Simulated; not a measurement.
# Dy4Ni8, PBE: a self-consistent calculation at fixed positions

Program: an electronic-structure code (development build), plane waves with its own PAW datasets. The cell matches entry 1525323 of the Crystallography Open Database, at 1.028 times its volume per atom.

## Input

Lengths are in Å, energies in eV and positions fractional. Keys for the starting density, mixing and convergence are left out.

```yaml
crystal:
  lattice:
    - [3.60307948, 7.20615897, 3.60307948]
    - [3.60307948, 0.0, 3.60307948]
    - [-3.60307948, 0.0, 3.60307948]
  atoms:
    - { symbol: Dy, position: [0.0, 0.0, 0.0], spin: 5.0 }
    - { symbol: Dy, position: [0.5, 0.0, 0.5], spin: 5.0 }
    - { symbol: Dy, position: [0.25, 0.25, 0.0], spin: 5.0 }
    - { symbol: Dy, position: [0.75, 0.25, 0.5], spin: 5.0 }
    - { symbol: Ni, position: [0.125, 0.625, 0.5], spin: 2.0 }
    - { symbol: Ni, position: [0.625, 0.625, 0.0], spin: 2.0 }
    - { symbol: Ni, position: [0.375, 0.625, 0.75], spin: 2.0 }
    - { symbol: Ni, position: [0.875, 0.625, 0.25], spin: 2.0 }
    - { symbol: Ni, position: [0.375, 0.625, 0.25], spin: 2.0 }
    - { symbol: Ni, position: [0.875, 0.625, 0.75], spin: 2.0 }
    - { symbol: Ni, position: [0.125, 0.125, 0.5], spin: 2.0 }
    - { symbol: Ni, position: [0.625, 0.125, 0.0], spin: 2.0 }
kpoints:
  mp_grid: { grid: [3, 4, 4], shift: [0.5, 0.5, 0.5] }
magnetization:
  spin_polarized: true
scf:
  occupations: { method: fermi_dirac, width: 0.022 }
hamiltonian:
  pseudopotentials: { kind: paw }
  xc: pbe
basis:
  ecutwfc: 420
```

## Result

- Free energy: -89143.7927 eV per cell, -7428.6494 eV per atom (its zero depends on the PAW datasets)
- Energy extrapolated to zero smearing: -89143.7585 eV per cell
- Valence electrons: 224
- k-points at the start of the run: 24 (the crystal's symmetry wasn't imposed)
- Spin: collinear

Electrons near each atom are the smooth valence density's integral over a sphere (radii in Å: Dy 1.40, Ni 1.38). The spheres may overlap, only waves up to 11 Å⁻¹ are summed, and the values aren't ionic charges. The spin moments are the program's own, from other spheres that don't overlap.

| Atom | Electrons | Spin moment, μB |
|---|---|---|
| Dy 1 | 17.95 | 4.70 |
| Dy 2 | 17.95 | 4.70 |
| Dy 3 | 17.95 | 4.70 |
| Dy 4 | 17.95 | 4.70 |
| Ni 5 | 17.71 | 0.04 |
| Ni 6 | 17.71 | 0.05 |
| Ni 7 | 17.71 | 0.04 |
| Ni 8 | 17.71 | 0.07 |
| Ni 9 | 17.71 | 0.07 |
| Ni 10 | 17.71 | 0.04 |
| Ni 11 | 17.71 | 0.05 |
| Ni 12 | 17.71 | 0.04 |

Long-wave Fourier components of the smooth valence density, as its integral over the cell times exp(-iG·r), in electrons:

| h k l | d, Å | Re | Im |
|---|---|---|---|
| 0 1 0 | 4.160 | -13.2 | 13.2 |
| 1 0 1 | 4.160 | -13.2 | 13.2 |
| 1 0 -1 | 4.160 | -13.2 | 13.2 |
| 2 1 0 | 4.160 | -13.2 | -13.2 |
| 1 -1 1 | 2.548 | 44.1 | 0.00 |
| 1 -1 -1 | 2.548 | 44.1 | 0.00 |
| 3 1 1 | 2.548 | 44.1 | 0.00 |
| 3 1 -1 | 2.548 | 44.1 | 0.00 |
| 0 0 2 | 2.548 | 44.1 | 0.00 |
| 2 2 0 | 2.548 | 44.1 | 0.00 |
| 2 -1 0 | 2.173 | 50.5 | -50.5 |
| 3 0 1 | 2.173 | 50.5 | 50.5 |
| 3 0 -1 | 2.173 | 50.5 | 50.5 |
| 4 1 0 | 2.173 | 50.5 | -50.5 |

This state isn't known to be the ground state. An open f shell has many self-consistent states, and a run often ends in a higher one.
